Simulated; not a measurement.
# In3Er, a composed functional: a self-consistent calculation at fixed positions

Program: an electronic-structure code (development build), plane waves with its own PAW datasets. The cell matches entry 1525489 of the Crystallography Open Database, at 1.000 times its volume per atom.

## Input

Lengths are in Å, energies in eV and positions fractional. Keys for the starting density, mixing and convergence are left out.

```yaml
crystal:
  lattice:
    - [4.552334, 0.0, 0.0]
    - [0.0, 4.552334, 0.0]
    - [0.0, 0.0, 4.552334]
  atoms:
    - { symbol: In, position: [0.0, 0.5, 0.5] }
    - { symbol: In, position: [0.5, 0.0, 0.5] }
    - { symbol: In, position: [0.5, 0.5, 0.0] }
    - { symbol: Er, position: [0.0, 0.0, 0.0] }
kpoints:
  mp_grid: { grid: [2, 2, 2], shift: [0, 0, 0] }
magnetization:
  spin_polarized: false
scf:
  occupations: { method: fermi_dirac }
hamiltonian:
  pseudopotentials: { kind: paw }
  xc:
    exchange: pbe
    correlation: pbe
    exx: { coeff: 0.233, omega: 0.21 }
basis:
  ecutwfc: 420
```

## Result

The hybrid ran on the mesh above. Its free energy and density were then corrected to a 4×4×4 mesh, by adding the change that a PBE run showed between the two meshes.

- Free energy: -28890.1438 eV per cell, -7222.5359 eV per atom (its zero depends on the PAW datasets)
- Valence electrons: 61
- Spin: not polarised

Electrons near each atom are the smooth valence density's integral over a sphere (radii in Å: In 1.40, Er 1.40). The spheres may overlap, only waves up to 11 Å⁻¹ are summed, and the values aren't ionic charges.

| Atom | Electrons |
|---|---|
| In 1 | 11.52 |
| In 2 | 11.52 |
| In 3 | 11.52 |
| Er 4 | 20.13 |

Long-wave Fourier components of the smooth valence density, as its integral over the cell times exp(-iG·r), in electrons:

| h k l | d, Å | Re | Im |
|---|---|---|---|
| 0 0 1 | 4.552 | 7.96 | 0.00 |
| 0 1 0 | 4.552 | 7.96 | 0.00 |
| 1 0 0 | 4.552 | 7.96 | 0.00 |
| 0 1 1 | 3.219 | 7.17 | 0.00 |
| 0 1 -1 | 3.219 | 7.17 | 0.00 |
| 1 0 1 | 3.219 | 7.18 | 0.00 |
| 1 0 -1 | 3.219 | 7.17 | 0.00 |
| 1 1 0 | 3.219 | 7.17 | 0.00 |
| 1 -1 0 | 3.219 | 7.17 | 0.00 |
| 1 1 1 | 2.628 | 33.2 | 0.00 |
| 1 1 -1 | 2.628 | 33.2 | 0.00 |
| 1 -1 1 | 2.628 | 33.2 | 0.00 |
| 1 -1 -1 | 2.628 | 33.2 | 0.00 |
| 0 0 2 | 2.276 | 28.7 | 0.00 |

A later search on this cell and these settings reached a state 135 meV per atom lower, so the state above isn't the ground state.
